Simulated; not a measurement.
# Cr2F4, PBE: a self-consistent calculation at fixed positions

Program: an electronic-structure code (development build), plane waves with its own PAW datasets. The cell is a known structure type with other elements put in, at an estimated volume. It was generated, and needn't be a real material.

## Input

Lengths are in Å, energies in eV and positions fractional. Keys for the starting density, mixing and convergence are left out.

```yaml
crystal:
  lattice:
    - [4.95032147, 0.0, 0.0]
    - [0.0, 4.95032147, 0.0]
    - [0.0, 0.0, 3.25410212]
  atoms:
    - { symbol: Cr, position: [0.0, 0.0, 0.0], spin: 4.0 }
    - { symbol: Cr, position: [0.5, 0.5, 0.5], spin: -4.0 }
    - { symbol: F, position: [0.304, 0.304, 0.0] }
    - { symbol: F, position: [0.696, 0.696, 0.0] }
    - { symbol: F, position: [0.804, 0.196, 0.5] }
    - { symbol: F, position: [0.196, 0.804, 0.5] }
kpoints:
  mp_grid: { grid: [4, 4, 6], shift: [0.5, 0.5, 0.0] }
magnetization:
  spin_polarized: true
scf:
  occupations: { method: fermi_dirac }
hamiltonian:
  pseudopotentials: { kind: paw }
  xc: pbe
basis:
  ecutwfc: 420
```

## Result

- Free energy: -9990.8430 eV per cell, -1665.1405 eV per atom (its zero depends on the PAW datasets)
- Energy extrapolated to zero smearing: -9990.7912 eV per cell
- Valence electrons: 56
- k-points at the start of the run: 24
- Spin: collinear
- Total spin moment of the cell: about -8.0 μB

Electrons near each atom are the smooth valence density's integral over a sphere (radii in Å: Cr 1.40, F 0.96). The spheres may overlap, only waves up to 11 Å⁻¹ are summed, and the values aren't ionic charges. The spin moments are the program's own, from other spheres that don't overlap.

| Atom | Electrons | Spin moment, μB |
|---|---|---|
| Cr 1 | 13.11 | -3.28 |
| Cr 2 | 13.11 | -3.28 |
| F 3 | 6.72 | -0.03 |
| F 4 | 6.72 | -0.03 |
| F 5 | 6.71 | -0.03 |
| F 6 | 6.71 | -0.03 |

Long-wave Fourier components of the smooth valence density, as the integral over the cell of the density times exp(-iG·r), in electrons:

| h k l | d, Å | Re | Im |
|---|---|---|---|
| 1 1 0 | 3.500 | 22.9 | 0.00 |
| 1 -1 0 | 3.500 | 22.9 | 0.00 |
| 0 1 1 | 2.719 | 10.7 | 0.00 |
| 0 1 -1 | 2.719 | 10.7 | 0.00 |
| 1 0 1 | 2.719 | 10.7 | 0.00 |
| 1 0 -1 | 2.719 | 10.7 | 0.00 |
| 0 2 0 | 2.475 | 1.40 | 0.00 |
| 2 0 0 | 2.475 | 1.40 | 0.00 |
| 1 1 1 | 2.383 | -16.8 | 0.00 |
| 1 1 -1 | 2.383 | -16.8 | 0.00 |
| 1 -1 1 | 2.383 | 16.8 | 0.00 |
| 1 -1 -1 | 2.383 | 16.8 | 0.00 |
| 1 2 0 | 2.214 | 10.5 | 0.00 |
| 1 -2 0 | 2.214 | -10.5 | 0.00 |

This state isn't known to be the ground state.
